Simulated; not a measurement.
# GeNNi2, a composed functional: a self-consistent calculation at fixed positions

Program: an electronic-structure code (development build), plane waves with its own PAW datasets. The cell is a known structure type with other elements put in, then strained and with its atoms displaced. It was generated, and needn't be a real material.

## Input

Lengths are in Å, energies in eV and positions fractional. Keys for the starting density, mixing and convergence are left out.

```yaml
crystal:
  lattice:
    - [-0.023766, 2.759265, 2.668393]
    - [2.694965, -0.026256, 2.670883]
    - [2.694632, 2.761422, -0.025924]
  atoms:
    - { symbol: Ge, position: [0.502154, 0.531289, 0.488754] }
    - { symbol: "N", position: [0.024269, 0.955943, 0.024991] }
    - { symbol: Ni, position: [0.226958, 0.267778, 0.267673] }
    - { symbol: Ni, position: [0.741697, 0.736163, 0.732054] }
kpoints:
  mp_grid: { grid: [3, 3, 3], shift: [0, 0, 0] }
magnetization:
  spin_polarized: false
scf:
  occupations: { method: fermi_dirac }
hamiltonian:
  pseudopotentials: { kind: paw }
  xc:
    exchange: pbe
    correlation: pbe
    exx: { coeff: 0.296, omega: 0.121 }
basis:
  ecutwfc: 420
```

## Result

The hybrid ran on the mesh above. Its free energy and density were then corrected to a 6×6×6 mesh, by adding the change that a PBE run showed between the two meshes.

- Free energy: -16350.8177 eV per cell, -4087.7044 eV per atom (its zero depends on the PAW datasets)
- Valence electrons: 55
- k-points at the start of the run: 14
- Spin: not polarised

Electrons near each atom are the smooth valence density's integral over a sphere (radii in Å: Ge 1.40, N 1.02, Ni 1.38). The spheres may overlap, only waves up to 11 Å⁻¹ are summed, and the values aren't ionic charges.

| Atom | Electrons |
|---|---|
| Ge 1 | 13.53 |
| N 2 | 4.58 |
| Ni 3 | 18.12 |
| Ni 4 | 18.17 |

Long-wave Fourier components of the smooth valence density, as its integral over the cell times exp(-iG·r), in electrons:

| h k l | d, Å | Re | Im |
|---|---|---|---|
| 0 0 1 | 3.152 | -9.59 | -1.24 |
| 0 1 0 | 3.151 | -9.16 | 2.91 |
| 1 0 0 | 3.148 | -5.17 | -0.25 |
| 1 1 1 | 3.112 | -1.71 | 1.67 |
| 1 0 1 | 2.773 | -14.0 | -3.03 |
| 0 1 1 | 2.707 | -13.4 | -0.50 |
| 1 1 0 | 2.682 | -13.9 | -3.78 |
| 1 -1 0 | 1.946 | 29.0 | 2.81 |
| 0 1 -1 | 1.938 | 29.1 | -1.40 |
| 1 1 2 | 1.928 | 28.4 | 0.92 |
| 2 1 1 | 1.918 | 28.6 | 2.36 |
| 1 0 -1 | 1.914 | 28.9 | 1.38 |
| 1 2 1 | 1.897 | 27.7 | -0.43 |
| 1 -1 1 | 1.671 | -4.33 | -2.20 |

This state isn't known to be the ground state.
